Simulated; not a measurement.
# Ce2Ir4, r2SCAN: a self-consistent calculation at fixed positions

Program: an electronic-structure code (development build), plane waves with its own PAW datasets. The cell is a known structure type with other elements put in, at an estimated volume. It was generated, and needn't be a real material.

## Input

Lengths are in Å, energies in eV and positions fractional. Keys for the starting density, mixing and convergence are left out.

```yaml
crystal:
  lattice:
    - [0.0, 3.801372, 3.801372]
    - [3.801372, 0.0, 3.801372]
    - [3.801372, 3.801372, 0.0]
  atoms:
    - { symbol: Ce, position: [0.0, 0.0, 0.0] }
    - { symbol: Ce, position: [0.25, 0.25, 0.25] }
    - { symbol: Ir, position: [0.625, 0.625, 0.625] }
    - { symbol: Ir, position: [0.125, 0.625, 0.625] }
    - { symbol: Ir, position: [0.625, 0.625, 0.125] }
    - { symbol: Ir, position: [0.625, 0.125, 0.625] }
kpoints:
  mp_grid: { grid: [4, 4, 4], shift: [0.0, 0.0, 0.0] }
magnetization:
  spin_polarized: false
scf:
  occupations: { method: fermi_dirac }
  lower_state_search: standard
hamiltonian:
  pseudopotentials: { kind: paw }
  xc: r2scan
basis:
  ecutwfc: 500
```

## Result

- Free energy: -60979.3724 eV per cell, -10163.2287 eV per atom (its zero depends on the PAW datasets)
- Energy extrapolated to zero smearing: -60979.2364 eV per cell
- Valence electrons: 92
- k-points at the start of the run: 8
- Spin: not polarised

Electrons near each atom are the smooth valence density's integral over a sphere (radii in Å: Ce 1.40, Ir 1.40). The spheres may overlap, only waves up to 11 Å⁻¹ are summed, and the values aren't ionic charges.

| Atom | Electrons |
|---|---|
| Ce 1 | 9.43 |
| Ce 2 | 9.43 |
| Ir 3 | 16.17 |
| Ir 4 | 16.17 |
| Ir 5 | 16.17 |
| Ir 6 | 16.17 |

Long-wave Fourier components of the smooth valence density, as its integral over the cell times exp(-iG·r), in electrons:

| h k l | d, Å | Re | Im |
|---|---|---|---|
| 0 1 0 | 4.389 | -11.2 | 11.2 |
| 1 0 0 | 4.389 | -11.2 | 11.2 |
| 0 0 1 | 4.389 | -11.2 | 11.2 |
| 1 1 1 | 4.389 | -11.2 | -11.2 |
| 0 1 -1 | 2.688 | 7.11 | 0.00 |
| 1 0 -1 | 2.688 | 7.11 | 0.00 |
| 1 2 1 | 2.688 | 7.11 | 0.00 |
| 1 -1 0 | 2.688 | 7.11 | 0.00 |
| 2 1 1 | 2.688 | 7.11 | 0.00 |
| 1 1 2 | 2.688 | 7.11 | 0.00 |
| 1 2 0 | 2.292 | 12.6 | 12.6 |
| 2 1 0 | 2.292 | 12.6 | 12.6 |
| 0 2 1 | 2.292 | 12.6 | 12.6 |
| 1 -1 1 | 2.292 | 12.6 | -12.6 |

This state isn't known to be the ground state.
